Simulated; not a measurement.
# Zr2B4, PBE: a self-consistent calculation at fixed positions

Program: an electronic-structure code (development build), plane waves with its own PAW datasets. The cell is a known structure type with other elements put in, at an estimated volume, with no exact symmetry. It was generated, and needn't be a real material.

## Input

Lengths are in Å, energies in eV and positions fractional. Keys for the starting density, mixing and convergence are left out.

```yaml
crystal:
  lattice:
    - [1.61007359, 2.71774792, -3.61588059]
    - [-1.66456992, 2.72534383, -0.01854715]
    - [1.65061608, 2.69341887, 3.61516328]
  atoms:
    - { symbol: Zr, position: [0.017719, 0.956442, 0.02709] }
    - { symbol: Zr, position: [0.516376, 0.960664, 0.516695] }
    - { symbol: B, position: [0.424067, 0.360994, 0.898691] }
    - { symbol: B, position: [0.902161, 0.356386, 0.409859] }
    - { symbol: B, position: [0.102769, 0.62164, 0.589785] }
    - { symbol: B, position: [0.61838, 0.63181, 0.086849] }
kpoints:
  mp_grid: { grid: [4, 6, 4], shift: [0.5, 0.0, 0.0] }
magnetization:
  spin_polarized: false
scf:
  occupations: { method: fermi_dirac, width: 0.1087 }
  lower_state_search: "off"
hamiltonian:
  pseudopotentials: { kind: paw }
  xc: pbe
basis:
  ecutwfc: 420
```

## Result

- Free energy: -8996.6825 eV per cell, -1499.4471 eV per atom (its zero depends on the PAW datasets)
- Energy extrapolated to zero smearing: -8996.6715 eV per cell
- Valence electrons: 36
- k-points at the start of the run: 48
- Spin: not polarised

Electrons near each atom are the smooth valence density's integral over a sphere (radii in Å: Zr 1.40, B 1.15). The spheres may overlap, only waves up to 11 Å⁻¹ are summed, and the values aren't ionic charges.

| Atom | Electrons |
|---|---|
| Zr 1 | 10.27 |
| Zr 2 | 10.29 |
| B 3 | 3.13 |
| B 4 | 3.20 |
| B 5 | 3.13 |
| B 6 | 3.19 |

Long-wave Fourier components of the smooth valence density, as its integral over the cell times exp(-iG·r), in electrons:

| h k l | d, Å | Re | Im |
|---|---|---|---|
| 0 0 1 | 4.442 | -0.15 | -0.40 |
| 1 0 0 | 4.416 | -0.03 | 0.35 |
| 1 0 -1 | 3.615 | 7.42 | 1.18 |
| 1 1 0 | 2.930 | -0.02 | 0.05 |
| 0 1 1 | 2.906 | 0.15 | -0.20 |
| 0 1 0 | 2.832 | 7.15 | 2.71 |
| 1 0 1 | 2.802 | 8.69 | -2.56 |
| 1 1 1 | 2.715 | 8.20 | 0.18 |
| 1 1 -1 | 2.244 | 9.47 | 2.11 |
| 0 0 2 | 2.221 | 8.49 | -2.00 |
| 1 0 -2 | 2.219 | 0.01 | 0.70 |
| 1 -1 -1 | 2.216 | 9.55 | -2.03 |
| 2 0 -1 | 2.209 | 0.01 | -0.14 |
| 2 0 0 | 2.208 | 8.25 | -1.74 |

This state isn't known to be the ground state.
